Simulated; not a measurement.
# YbSn3, PBE: a self-consistent calculation at fixed positions

Program: an electronic-structure code (development build), plane waves with its own PAW datasets. The cell is a known structure type with other elements put in, at an estimated volume. It was generated, and needn't be a real material.

## Input

Lengths are in Å, energies in eV and positions fractional. Keys for the starting density, mixing and convergence are left out.

```yaml
crystal:
  lattice:
    - [4.575862, 0.0, 0.0]
    - [0.0, 4.575862, 0.0]
    - [0.0, 0.0, 4.575862]
  atoms:
    - { symbol: Yb, position: [0.0, 0.0, 0.0] }
    - { symbol: Sn, position: [0.0, 0.5, 0.5] }
    - { symbol: Sn, position: [0.5, 0.0, 0.5] }
    - { symbol: Sn, position: [0.5, 0.5, 0.0] }
kpoints:
  mp_grid: { grid: [4, 4, 4], shift: [0.0, 0.0, 0.0] }
magnetization:
  spin_polarized: false
scf:
  occupations: { method: fermi_dirac, width: 0.0528 }
  lower_state_search: "off"
hamiltonian:
  pseudopotentials: { kind: paw }
  xc: pbe
basis:
  ecutwfc: 420
```

## Result

- Free energy: -31869.1225 eV per cell, -7967.2806 eV per atom (its zero depends on the PAW datasets)
- Energy extrapolated to zero smearing: -31869.1052 eV per cell
- Valence electrons: 66
- k-points at the start of the run: 10
- Spin: not polarised

Electrons near each atom are the smooth valence density's integral over a sphere (radii in Å: Yb 1.40, Sn 1.40). The spheres may overlap, only waves up to 11 Å⁻¹ are summed, and the values aren't ionic charges.

| Atom | Electrons |
|---|---|
| Yb 1 | 22.13 |
| Sn 2 | 12.28 |
| Sn 3 | 12.28 |
| Sn 4 | 12.28 |

Long-wave Fourier components of the smooth valence density, as its integral over the cell times exp(-iG·r), in electrons:

| h k l | d, Å | Re | Im |
|---|---|---|---|
| 0 0 1 | 4.576 | 9.14 | 0.00 |
| 0 1 0 | 4.576 | 9.14 | 0.00 |
| 1 0 0 | 4.576 | 9.14 | 0.00 |
| 0 1 1 | 3.236 | 8.43 | 0.00 |
| 0 1 -1 | 3.236 | 8.43 | 0.00 |
| 1 0 1 | 3.236 | 8.43 | 0.00 |
| 1 0 -1 | 3.236 | 8.43 | 0.00 |
| 1 1 0 | 3.236 | 8.43 | 0.00 |
| 1 -1 0 | 3.236 | 8.43 | 0.00 |
| 1 1 1 | 2.642 | 36.8 | 0.00 |
| 1 1 -1 | 2.642 | 36.8 | 0.00 |
| 1 -1 1 | 2.642 | 36.8 | 0.00 |
| 1 -1 -1 | 2.642 | 36.8 | 0.00 |
| 0 0 2 | 2.288 | 32.0 | 0.00 |

This state isn't known to be the ground state.
